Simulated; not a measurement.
# ErNiSb, PBE: a self-consistent calculation at fixed positions

Program: an electronic-structure code (development build), plane waves with its own PAW datasets. The cell is strained, with displaced atoms. It was generated, and needn't be a real material.

## Input

Lengths are in Å, energies in eV and positions fractional. Keys for the starting density, mixing and convergence are left out.

```yaml
crystal:
  lattice:
    - [-0.005903, 3.108643, 3.128462]
    - [3.114113, 0.006702, 3.115857]
    - [3.122481, 3.104406, -0.001667]
  atoms:
    - { symbol: Er, position: [0.516555, 0.495792, 0.494482] }
    - { symbol: Ni, position: [0.267777, 0.226079, 0.256954] }
    - { symbol: Sb, position: [0.996348, 0.972811, 0.03] }
kpoints:
  mp_grid: { grid: [5, 5, 5], shift: [0.5, 0.0, 0.0] }
magnetization:
  spin_polarized: false
scf:
  occupations: { method: cold, width: 0.0658 }
  lower_state_search: "off"
hamiltonian:
  pseudopotentials: { kind: paw }
  xc: pbe
basis:
  ecutwfc: 420
```

## Result

- Free energy: -24411.8577 eV per cell, -8137.2859 eV per atom (its zero depends on the PAW datasets)
- Energy extrapolated to zero smearing: -24411.8651 eV per cell
- Valence electrons: 55
- k-points at the start of the run: 63
- Spin: not polarised

Electrons near each atom are the smooth valence density's integral over a sphere (radii in Å: Er 1.40, Ni 1.38, Sb 1.40). The spheres may overlap, only waves up to 11 Å⁻¹ are summed, and the values aren't ionic charges.

| Atom | Electrons |
|---|---|
| Er 1 | 20.16 |
| Ni 2 | 17.84 |
| Sb 3 | 13.27 |

Long-wave Fourier components of the smooth valence density, as its integral over the cell times exp(-iG·r), in electrons:

| h k l | d, Å | Re | Im |
|---|---|---|---|
| 1 0 0 | 3.607 | -7.54 | -12.8 |
| 0 0 1 | 3.600 | -6.80 | -17.2 |
| 1 1 1 | 3.598 | -5.88 | 15.5 |
| 0 1 0 | 3.587 | -3.89 | -13.3 |
| 1 1 0 | 3.123 | 9.99 | 0.08 |
| 0 1 1 | 3.121 | 10.2 | -0.73 |
| 1 0 1 | 3.103 | 10.1 | -0.39 |
| 1 0 -1 | 2.213 | 29.0 | -0.98 |
| 2 1 1 | 2.205 | 29.0 | -2.80 |
| 1 2 1 | 2.203 | 28.9 | 2.59 |
| 1 1 2 | 2.201 | 29.0 | -1.83 |
| 1 -1 0 | 2.200 | 28.5 | -5.35 |
| 0 1 -1 | 2.197 | 28.5 | 4.36 |
| 2 1 0 | 1.886 | -3.38 | 12.7 |

This state isn't known to be the ground state.
